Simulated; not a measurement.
# C2H6, PBE: a self-consistent calculation at fixed positions

Program: an electronic-structure code (development build), plane waves with its own PAW datasets. The system is an isolated atom, molecule or cluster in a periodic box.

## Input

Lengths are in Å, energies in eV and positions fractional. Keys for the starting density, mixing and convergence are left out.

```yaml
crystal:
  lattice:
    - [10.444278, 0.0, 0.0]
    - [0.0, 10.161428, 0.0]
    - [0.0, 0.0, 9.784067]
  atoms:
    - { symbol: C, position: [0.557031385, 0.538288615, 0.488482399] }
    - { symbol: C, position: [0.438061793, 0.46736586, 0.526911166] }
    - { symbol: H, position: [0.621761139, 0.473685984, 0.443545145] }
    - { symbol: H, position: [0.595291439, 0.589766251, 0.572954426] }
    - { symbol: H, position: [0.531038055, 0.611232617, 0.403761737] }
    - { symbol: H, position: [0.390244147, 0.424563127, 0.444864146] }
    - { symbol: H, position: [0.471726111, 0.388767383, 0.596238263] }
    - { symbol: H, position: [0.378238861, 0.528997346, 0.582171027] }
kpoints:
  mp_grid: { grid: [1, 1, 1], shift: [0.0, 0.0, 0.0] }
magnetization:
  spin_polarized: false
scf:
  occupations: { method: fermi_dirac }
  lower_state_search: "off"
hamiltonian:
  pseudopotentials: { kind: paw }
  xc: pbe
basis:
  ecutwfc: 420
```

## Result

- Free energy: -598.4962 eV per cell, -74.8120 eV per atom (its zero depends on the PAW datasets)
- Energy extrapolated to zero smearing: -598.4962 eV per cell
- Valence electrons: 14
- k-points at the start of the run: 1
- Spin: not polarised

Electrons near each atom are the smooth valence density's integral over a sphere (radii in Å: C 1.06, H 0.66). The spheres may overlap, only waves up to 11 Å⁻¹ are summed, and the values aren't ionic charges.

| Atom | Electrons |
|---|---|
| C 1 | 4.73 |
| C 2 | 4.79 |
| H 3 | 0.95 |
| H 4 | 0.92 |
| H 5 | 0.82 |
| H 6 | 0.94 |
| H 7 | 0.87 |
| H 8 | 0.95 |

Long-wave Fourier components of the smooth valence density, as its integral over the cell times exp(-iG·r), in electrons:

| h k l | d, Å | Re | Im |
|---|---|---|---|
| 1 0 0 | 10.444 | -12.0 | -0.16 |
| 0 1 0 | 10.161 | -12.5 | 0.23 |
| 0 0 1 | 9.784 | -12.6 | 0.60 |
| 1 1 0 | 7.283 | 9.48 | -0.04 |
| 1 -1 0 | 7.283 | 11.8 | 0.40 |
| 1 0 1 | 7.140 | 11.5 | -0.39 |
| 1 0 -1 | 7.140 | 10.2 | 0.63 |
| 0 1 1 | 7.048 | 11.7 | -0.73 |
| 0 1 -1 | 7.048 | 10.9 | 0.35 |
| 1 1 1 | 5.842 | -9.67 | 0.49 |
| 1 1 -1 | 5.842 | -7.55 | -0.37 |
| 1 -1 1 | 5.842 | -10.9 | 0.17 |
| 1 -1 -1 | 5.842 | -10.5 | -0.82 |
| 2 0 0 | 5.222 | 7.09 | 0.18 |

This state isn't known to be the ground state.
